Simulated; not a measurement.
# Pd3Lu4Pb2, PBE: a self-consistent calculation at fixed positions

Program: an electronic-structure code (development build), plane waves with its own PAW datasets. The cell is a crystal's, with a point defect. It was generated, and needn't be a real material.

## Input

Lengths are in Å, energies in eV and positions fractional. Keys for the starting density, mixing and convergence are left out.

```yaml
crystal:
  lattice:
    - [7.519961, 0.033331, 0.077675]
    - [0.033331, 7.579074, 0.046858]
    - [0.035944, 0.021683, 3.45878]
  atoms:
    - { symbol: Pd, position: [0.356033, 0.862876, 0.929043] }
    - { symbol: Pd, position: [0.122901, 0.373178, 0.959863] }
    - { symbol: Pd, position: [0.868411, 0.62663, 0.923036] }
    - { symbol: Lu, position: [0.195233, 0.646307, 0.536261] }
    - { symbol: Lu, position: [0.319381, 0.164717, 0.532307] }
    - { symbol: Lu, position: [0.863963, 0.338702, 0.533599] }
    - { symbol: Lu, position: [0.676666, 0.829112, 0.467587] }
    - { symbol: Pb, position: [0.009093, 0.983955, 0.979527] }
    - { symbol: Pb, position: [0.504811, 0.495865, 0.024501] }
kpoints:
  mp_grid: { grid: [3, 3, 5], shift: [0.0, 0.0, 0.5] }
magnetization:
  spin_polarized: false
scf:
  occupations: { method: fermi_dirac }
  lower_state_search: "off"
hamiltonian:
  pseudopotentials: { kind: paw }
  xc: pbe
basis:
  ecutwfc: 420
```

## Result

- Free energy: -103665.4076 eV per cell, -11518.3786 eV per atom (its zero depends on the PAW datasets)
- Energy extrapolated to zero smearing: -103665.3378 eV per cell
- Valence electrons: 182
- k-points at the start of the run: 23
- Spin: not polarised

Electrons near each atom are the smooth valence density's integral over a sphere (radii in Å: Pd 1.40, Lu 1.40, Pb 1.40). The spheres may overlap, only waves up to 11 Å⁻¹ are summed, and the values aren't ionic charges.

| Atom | Electrons |
|---|---|
| Pd 1 | 17.56 |
| Pd 2 | 17.72 |
| Pd 3 | 17.59 |
| Lu 4 | 23.17 |
| Lu 5 | 22.97 |
| Lu 6 | 23.08 |
| Lu 7 | 22.92 |
| Pb 8 | 12.21 |
| Pb 9 | 12.19 |

Long-wave Fourier components of the smooth valence density, as its integral over the cell times exp(-iG·r), in electrons:

| h k l | d, Å | Re | Im |
|---|---|---|---|
| 0 1 0 | 7.578 | -16.0 | 12.9 |
| 1 0 0 | 7.519 | 15.9 | -17.5 |
| 1 1 0 | 5.361 | -30.8 | -19.7 |
| 1 -1 0 | 5.315 | -9.92 | 6.76 |
| 0 2 0 | 3.789 | -17.7 | 13.7 |
| 2 0 0 | 3.759 | -27.1 | 17.8 |
| 0 0 1 | 3.458 | -19.8 | 22.7 |
| 1 2 0 | 3.396 | -27.3 | -2.46 |
| 2 1 0 | 3.379 | 19.1 | -6.12 |
| 1 -2 0 | 3.372 | 31.0 | 0.08 |
| 2 -1 0 | 3.356 | -24.9 | 16.7 |
| 1 0 1 | 3.167 | 16.3 | 3.27 |
| 0 1 1 | 3.161 | -5.81 | 3.99 |
| 0 1 -1 | 3.131 | -6.12 | 13.3 |

This state isn't known to be the ground state.
